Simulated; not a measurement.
# CsEuCl3, BLYP: a self-consistent calculation at fixed positions

Program: an electronic-structure code (development build), plane waves with its own PAW datasets. The cell is strained, with displaced atoms. It was generated, and needn't be a real material.

## Input

Lengths are in Å, energies in eV and positions fractional. Keys for the starting density, mixing and convergence are left out.

```yaml
crystal:
  lattice:
    - [5.456755, -0.073888, 0.114717]
    - [-0.073888, 5.506418, -0.048064]
    - [0.115353, -0.048331, 5.636641]
  atoms:
    - { symbol: Cs, position: [0.995982, 0.981175, 0.010134] }
    - { symbol: Eu, position: [0.505404, 0.492423, 0.507595] }
    - { symbol: Cl, position: [0.492049, 0.51521, 0.989132] }
    - { symbol: Cl, position: [0.969996, 0.522038, 0.482962] }
    - { symbol: Cl, position: [0.50589, 0.010522, 0.480624] }
kpoints:
  mp_grid: { grid: [4, 3, 3], shift: [0.0, 0.0, 0.5] }
magnetization:
  spin_polarized: false
scf:
  occupations: { method: fermi_dirac }
  lower_state_search: "off"
hamiltonian:
  pseudopotentials: { kind: paw }
  xc: blyp
basis:
  ecutwfc: 420
```

## Result

- Free energy: -17735.1884 eV per cell, -3547.0377 eV per atom (its zero depends on the PAW datasets)
- Energy extrapolated to zero smearing: -17734.9983 eV per cell
- Valence electrons: 47
- k-points at the start of the run: 19
- Spin: not polarised

Electrons near each atom are the smooth valence density's integral over a sphere (radii in Å: Cs 1.40, Eu 1.40, Cl 1.28). The spheres may overlap, only waves up to 11 Å⁻¹ are summed, and the values aren't ionic charges.

| Atom | Electrons |
|---|---|
| Cs 1 | 6.67 |
| Eu 2 | 14.90 |
| Cl 3 | 6.25 |
| Cl 4 | 6.29 |
| Cl 5 | 6.27 |

Long-wave Fourier components of the smooth valence density, as its integral over the cell times exp(-iG·r), in electrons:

| h k l | d, Å | Re | Im |
|---|---|---|---|
| 0 0 1 | 5.632 | -13.5 | -0.68 |
| 0 1 0 | 5.504 | -13.4 | 1.05 |
| 1 0 0 | 5.452 | -13.5 | 1.65 |
| 1 0 1 | 4.000 | 11.9 | -2.76 |
| 0 1 -1 | 3.970 | 11.5 | 2.51 |
| 1 -1 0 | 3.926 | 11.7 | -2.40 |
| 0 1 1 | 3.905 | 11.5 | -0.04 |
| 1 0 -1 | 3.839 | 11.3 | -0.49 |
| 1 1 0 | 3.823 | 11.3 | 0.82 |
| 1 -1 1 | 3.285 | 4.60 | 3.96 |
| 1 1 1 | 3.189 | 4.62 | 1.40 |
| 1 -1 -1 | 3.160 | 4.44 | 1.04 |
| 1 1 -1 | 3.138 | 4.28 | -1.46 |
| 0 0 2 | 2.816 | 21.3 | 0.71 |

This state isn't known to be the ground state.
